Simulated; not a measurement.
# Ga4Pr4, r2SCAN +U: a self-consistent calculation at fixed positions

Program: an electronic-structure code (development build), plane waves with its own PAW datasets. The cell matches entry 1523849 of the Crystallography Open Database, at 1.038 times its volume per atom.

## Input

Lengths are in Å, energies in eV and positions fractional. Keys for the starting density, mixing and convergence are left out.

```yaml
crystal:
  lattice:
    - [4.50711186, 0.0, 0.0]
    - [0.0, 11.47126786, 0.0]
    - [0.0, 0.0, -4.24693043]
  atoms:
    - { symbol: Ga, position: [0.0, 0.356, 0.75] }
    - { symbol: Ga, position: [0.5, 0.856, 0.75] }
    - { symbol: Ga, position: [0.0, 0.644, 0.25] }
    - { symbol: Ga, position: [0.5, 0.144, 0.25] }
    - { symbol: Pr, position: [0.0, 0.075, 0.75], spin: 2.0 }
    - { symbol: Pr, position: [0.5, 0.575, 0.75], spin: 2.0 }
    - { symbol: Pr, position: [0.0, 0.925, 0.25], spin: 2.0 }
    - { symbol: Pr, position: [0.5, 0.425, 0.25], spin: 2.0 }
kpoints:
  mp_grid: { grid: [4, 2, 4], shift: [0.0, 0.0, 0.0] }
magnetization:
  spin_polarized: true
scf:
  occupations: { method: fermi_dirac }
hamiltonian:
  pseudopotentials: { kind: paw }
  xc: r2scan
  hubbard:
    projectors: all-electron-ortho-atomic
    sites: [{ species: Pr, l: f, u_eff: 2.75 }]
basis:
  ecutwfc: 500
```

## Result

- Free energy: -42954.4878 eV per cell, -5369.3110 eV per atom (its zero depends on the PAW datasets)
- Energy extrapolated to zero smearing: -42954.3741 eV per cell
- Valence electrons: 104
- k-points at the start of the run: 20 (the crystal's symmetry wasn't imposed)
- Spin: collinear
- Total spin moment of the cell: about 9.3 μB

Electrons near each atom are the smooth valence density's integral over a sphere (radii in Å: Ga 1.40, Pr 1.40). The spheres may overlap, only waves up to 11 Å⁻¹ are summed, and the values aren't ionic charges. The spin moments are the program's own, from other spheres that don't overlap.

| Atom | Electrons | Spin moment, μB |
|---|---|---|
| Ga 1 | 11.84 | 0.03 |
| Ga 2 | 11.84 | 0.03 |
| Ga 3 | 11.84 | 0.03 |
| Ga 4 | 11.84 | 0.03 |
| Pr 5 | 10.68 | 2.09 |
| Pr 6 | 10.68 | 2.09 |
| Pr 7 | 10.68 | 2.09 |
| Pr 8 | 10.68 | 2.09 |

Long-wave Fourier components of the smooth valence density, as its integral over the cell times exp(-iG·r), in electrons:

| h k l | d, Å | Re | Im |
|---|---|---|---|
| 0 2 0 | 5.736 | 12.6 | 0.00 |
| 1 1 0 | 4.195 | 2.77 | 0.00 |
| 1 -1 0 | 4.195 | 2.77 | 0.00 |
| 0 2 1 | 3.413 | -16.6 | 0.02 |
| 0 2 -1 | 3.413 | 16.6 | 0.02 |
| 1 1 1 | 2.985 | 38.2 | 0.02 |
| 1 1 -1 | 2.985 | -38.3 | 0.00 |
| 1 -1 1 | 2.985 | -38.2 | -0.02 |
| 1 -1 -1 | 2.985 | 38.3 | 0.00 |
| 1 3 0 | 2.916 | 36.0 | -0.03 |
| 1 -3 0 | 2.916 | 36.0 | -0.03 |
| 0 4 0 | 2.868 | -37.4 | 0.00 |
| 1 3 1 | 2.404 | 28.2 | 0.00 |
| 1 3 -1 | 2.404 | -28.2 | 0.01 |

This state isn't known to be the ground state. An open f shell has many self-consistent states, and a run often ends in a higher one.
